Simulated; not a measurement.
# FeAsO4, r2SCAN with spin-orbit coupling: a self-consistent calculation at fixed positions

Program: an electronic-structure code (development build), plane waves with its own PAW datasets. The cell is a known structure type with other elements put in, at an estimated volume. It was generated, and needn't be a real material.

## Input

Lengths are in Å, energies in eV and positions fractional. Keys for the starting density, mixing and convergence are left out.

```yaml
crystal:
  lattice:
    - [-2.414296, 2.414296, 3.271617]
    - [2.414296, -2.414296, 3.271617]
    - [2.414296, 2.414296, -3.271617]
  atoms:
    - { symbol: Fe, position: [0.0, 0.0, 0.0], spin: 4, spin_axis: [-0.2936, 0.90022, -0.32158] }
    - { symbol: As, position: [0.25, 0.75, 0.5] }
    - { symbol: O, position: [0.389, 0.35, 0.503] }
    - { symbol: O, position: [0.65, 0.153, 0.039] }
    - { symbol: O, position: [0.847, 0.886, 0.497] }
    - { symbol: O, position: [0.114, 0.611, 0.961] }
kpoints:
  mp_grid: { grid: [5, 5, 5], shift: [0.5, 0.5, 0.5] }
magnetization:
  noncollinear: true
  spin_orbit: true
scf:
  occupations: { method: fermi_dirac }
hamiltonian:
  pseudopotentials: { kind: paw_fr }
  xc: r2scan
basis:
  ecutwfc: 500
```

## Result

- Free energy: -11613.3531 eV per cell, -1935.5588 eV per atom (its zero depends on the PAW datasets)
- Energy extrapolated to zero smearing: -11613.3198 eV per cell
- Valence electrons: 55
- k-points at the start of the run: 125
- Spin: spinor wavefunctions
- Total spin moment of the cell: about (-1.5, 4.5, -1.6) μB

Electrons near each atom are the smooth valence density's integral over a sphere (radii in Å: Fe 1.40, As 1.40, O 0.95). The spheres may overlap, only waves up to 11 Å⁻¹ are summed, and the values aren't ionic charges. The spin moments are the program's own, under a smooth weight round each atom that overlaps its neighbours', so an atom can show some of a neighbour's spin and they needn't add up to the total.

| Atom | Electrons | Spin moment (x, y, z), μB |
|---|---|---|
| Fe 1 | 16.22 | -1.08, 3.31, -1.18 |
| As 2 | 14.00 | -0.02, 0.05, -0.02 |
| O 3 | 5.53 | -0.13, 0.40, -0.14 |
| O 4 | 5.53 | -0.13, 0.40, -0.14 |
| O 5 | 5.53 | -0.13, 0.40, -0.14 |
| O 6 | 5.53 | -0.13, 0.40, -0.14 |

Long-wave Fourier components of the smooth valence density, as the integral over the cell of the density times exp(-iG·r), in electrons:

| h k l | d, Å | Re | Im |
|---|---|---|---|
| 0 1 0 | 3.885 | 12.4 | 9.49 |
| 0 1 -1 | 3.885 | 12.4 | -9.49 |
| 1 0 0 | 3.885 | 12.4 | -9.49 |
| 1 0 -1 | 3.885 | 12.4 | 9.49 |
| 0 0 1 | 3.414 | 1.19 | 0.00 |
| 1 -1 0 | 3.414 | 1.19 | 0.00 |
| 1 1 -1 | 3.272 | 2.98 | 0.00 |
| 1 -1 1 | 2.414 | 3.75 | 0.00 |
| 1 -1 -1 | 2.414 | 3.75 | 0.00 |
| 0 2 -1 | 2.362 | 18.0 | -14.3 |
| 1 1 0 | 2.362 | 18.0 | 14.3 |
| 1 1 -2 | 2.362 | 18.0 | 14.3 |
| 2 0 -1 | 2.362 | 18.0 | -14.3 |
| 0 1 1 | 2.051 | 6.59 | -8.40 |

This state isn't known to be the ground state.
